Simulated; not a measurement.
# Fe6Al4B6, a composed functional: a self-consistent calculation at fixed positions

Program: an electronic-structure code (development build), plane waves with its own PAW datasets. The cell is a slab in vacuum. It was generated, and needn't be a real material.

## Input

Lengths are in Å, energies in eV and positions fractional. Keys for the starting density, mixing and convergence are left out.

```yaml
crystal:
  lattice:
    - [7.787352, 0.0, 0.0]
    - [0.693279, 4.224074, 0.0]
    - [0.0, 0.0, 12.233872]
  atoms:
    - { symbol: Fe, position: [0.689407, 0.326819, 0.276624] }
    - { symbol: Fe, position: [0.015079, 0.010335, 0.372617] }
    - { symbol: Fe, position: [0.111151, 0.0525, 0.038722] }
    - { symbol: Fe, position: [0.160677, 0.743274, 0.229138] }
    - { symbol: Fe, position: [0.511368, 0.900638, 0.255113] }
    - { symbol: Fe, position: [0.807238, 0.804325, 0.034534] }
    - { symbol: Al, position: [0.379188, 0.652323, 0.084561] }
    - { symbol: Al, position: [0.906057, 0.044092, 0.17914] }
    - { symbol: Al, position: [0.249239, 0.198069, 0.184827] }
    - { symbol: Al, position: [0.041863, 0.547318, 0.071488] }
    - { symbol: B, position: [0.682709, 0.633271, 0.12893] }
    - { symbol: B, position: [0.608493, 0.128362, 0.152469] }
    - { symbol: B, position: [0.725801, 0.848829, 0.356491] }
    - { symbol: B, position: [0.966699, 0.54439, 0.286008] }
    - { symbol: B, position: [0.391813, 0.479341, 0.277968] }
    - { symbol: B, position: [0.252737, 0.965534, 0.37867] }
kpoints:
  mp_grid: { grid: [3, 4, 1], shift: [0.5, 0.5, 0.0] }
magnetization:
  spin_polarized: false
scf:
  occupations: { method: fermi_dirac }
  lower_state_search: "off"
hamiltonian:
  pseudopotentials: { kind: paw }
  xc: { exchange: { rpbe: 0.27, rpw86: 0.73 }, correlation: lda }
basis:
  ecutwfc: 420
```

## Result

- Free energy: -30363.7190 eV per cell, -1897.7324 eV per atom (its zero depends on the PAW datasets)
- Energy extrapolated to zero smearing: -30363.4580 eV per cell
- Valence electrons: 126
- k-points at the start of the run: 6
- Spin: not polarised

Electrons near each atom are the smooth valence density's integral over a sphere (radii in Å: Fe 1.40, Al 1.40, B 1.15). The spheres may overlap, only waves up to 11 Å⁻¹ are summed, and the values aren't ionic charges.

| Atom | Electrons |
|---|---|
| Fe 1 | 16.21 |
| Fe 2 | 15.88 |
| Fe 3 | 16.09 |
| Fe 4 | 16.85 |
| Fe 5 | 16.46 |
| Fe 6 | 16.28 |
| Al 7 | 2.20 |
| Al 8 | 2.93 |
| Al 9 | 3.03 |
| Al 10 | 3.24 |
| B 11 | 3.08 |
| B 12 | 3.09 |
| B 13 | 2.47 |
| B 14 | 2.63 |
| B 15 | 2.73 |
| B 16 | 2.63 |

Long-wave Fourier components of the smooth valence density, as its integral over the cell times exp(-iG·r), in electrons:

| h k l | d, Å | Re | Im |
|---|---|---|---|
| 0 0 1 | 12.234 | 24.1 | -86.6 |
| 1 0 0 | 7.684 | 18.7 | 4.93 |
| 1 0 1 | 6.507 | 10.0 | 0.53 |
| 1 0 -1 | 6.507 | 5.76 | 3.84 |
| 0 0 2 | 6.117 | -23.2 | -1.20 |
| 1 0 2 | 4.786 | 22.0 | 4.90 |
| 1 0 -2 | 4.786 | 27.6 | -1.72 |
| 0 1 0 | 4.224 | 33.3 | 19.0 |
| 0 0 3 | 4.078 | 32.1 | 8.36 |
| 0 1 1 | 3.993 | 16.7 | -5.43 |
| 0 1 -1 | 3.993 | -5.86 | 28.1 |
| 1 1 0 | 3.984 | 19.5 | -4.49 |
| 2 0 0 | 3.842 | 0.94 | -28.9 |
| 1 1 1 | 3.788 | -13.7 | -17.7 |

This state isn't known to be the ground state.
